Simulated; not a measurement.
# Lu2O6B2, a composed functional: a self-consistent calculation at fixed positions

Program: an electronic-structure code (development build), plane waves with its own PAW datasets. The cell is strained, with displaced atoms. It was generated, and needn't be a real material.

## Input

Lengths are in Å, energies in eV and positions fractional. Keys for the starting density, mixing and convergence are left out.

```yaml
crystal:
  lattice:
    - [2.502644, 4.146817, -0.156864]
    - [-2.522898, 4.158511, -0.092787]
    - [-2.586595, 1.231599, 5.319682]
  atoms:
    - { symbol: Lu, position: [0.004682, 0.996844, 0.003906] }
    - { symbol: Lu, position: [0.498537, 0.99833, 0.501687] }
    - { symbol: O, position: [0.975509, 0.770132, 0.749421] }
    - { symbol: O, position: [0.244323, 0.225558, 0.748331] }
    - { symbol: O, position: [0.528764, 0.502495, 0.750088] }
    - { symbol: O, position: [0.02302, 0.217268, 0.250861] }
    - { symbol: O, position: [0.743017, 0.787139, 0.247178] }
    - { symbol: O, position: [0.475116, 0.49449, 0.248358] }
    - { symbol: B, position: [0.256466, 0.492273, 0.752491] }
    - { symbol: B, position: [0.749413, 0.504, 0.246154] }
kpoints:
  mp_grid: { grid: [5, 5, 4], shift: [0.0, 0.5, 0.0] }
magnetization:
  spin_polarized: false
scf:
  occupations: { method: fermi_dirac }
  lower_state_search: "off"
hamiltonian:
  pseudopotentials: { kind: paw }
  xc: { exchange: { pbe: 0.47, rpw86: 0.53 }, correlation: lda }
basis:
  ecutwfc: 420
```

## Result

- Free energy: -33514.5467 eV per cell, -3351.4547 eV per atom (its zero depends on the PAW datasets)
- Energy extrapolated to zero smearing: -33514.5467 eV per cell
- Valence electrons: 92
- k-points at the start of the run: 51
- Spin: not polarised

Electrons near each atom are the smooth valence density's integral over a sphere (radii in Å: Lu 1.40, O 0.95, B 1.15). The spheres may overlap, only waves up to 11 Å⁻¹ are summed, and the values aren't ionic charges.

| Atom | Electrons |
|---|---|
| Lu 1 | 23.03 |
| Lu 2 | 23.05 |
| O 3 | 5.96 |
| O 4 | 5.98 |
| O 5 | 5.99 |
| O 6 | 5.97 |
| O 7 | 5.95 |
| O 8 | 5.98 |
| B 9 | 5.59 |
| B 10 | 5.41 |

Long-wave Fourier components of the smooth valence density, as the integral over the cell of the density times exp(-iG·r), in electrons:

| h k l | d, Å | Re | Im |
|---|---|---|---|
| 0 0 1 | 5.321 | 0.12 | -0.28 |
| 0 1 1 | 4.151 | -0.34 | -0.78 |
| 1 0 0 | 4.085 | -0.08 | -0.59 |
| 1 1 0 | 4.074 | 0.13 | -0.59 |
| 1 0 -1 | 3.863 | 28.4 | 0.06 |
| 0 1 0 | 3.805 | 28.8 | 0.44 |
| 1 1 1 | 3.593 | 28.5 | -0.88 |
| 1 1 -1 | 2.966 | 42.1 | 1.20 |
| 0 1 2 | 2.915 | 42.0 | -0.49 |
| 1 0 1 | 2.846 | 41.4 | -0.47 |
| 0 0 2 | 2.660 | 4.60 | -1.45 |
| 1 0 -2 | 2.628 | -0.07 | -0.39 |
| 0 1 -1 | 2.576 | 0.10 | 1.13 |
| 1 -1 -1 | 2.512 | 22.0 | -0.10 |

This state isn't known to be the ground state.
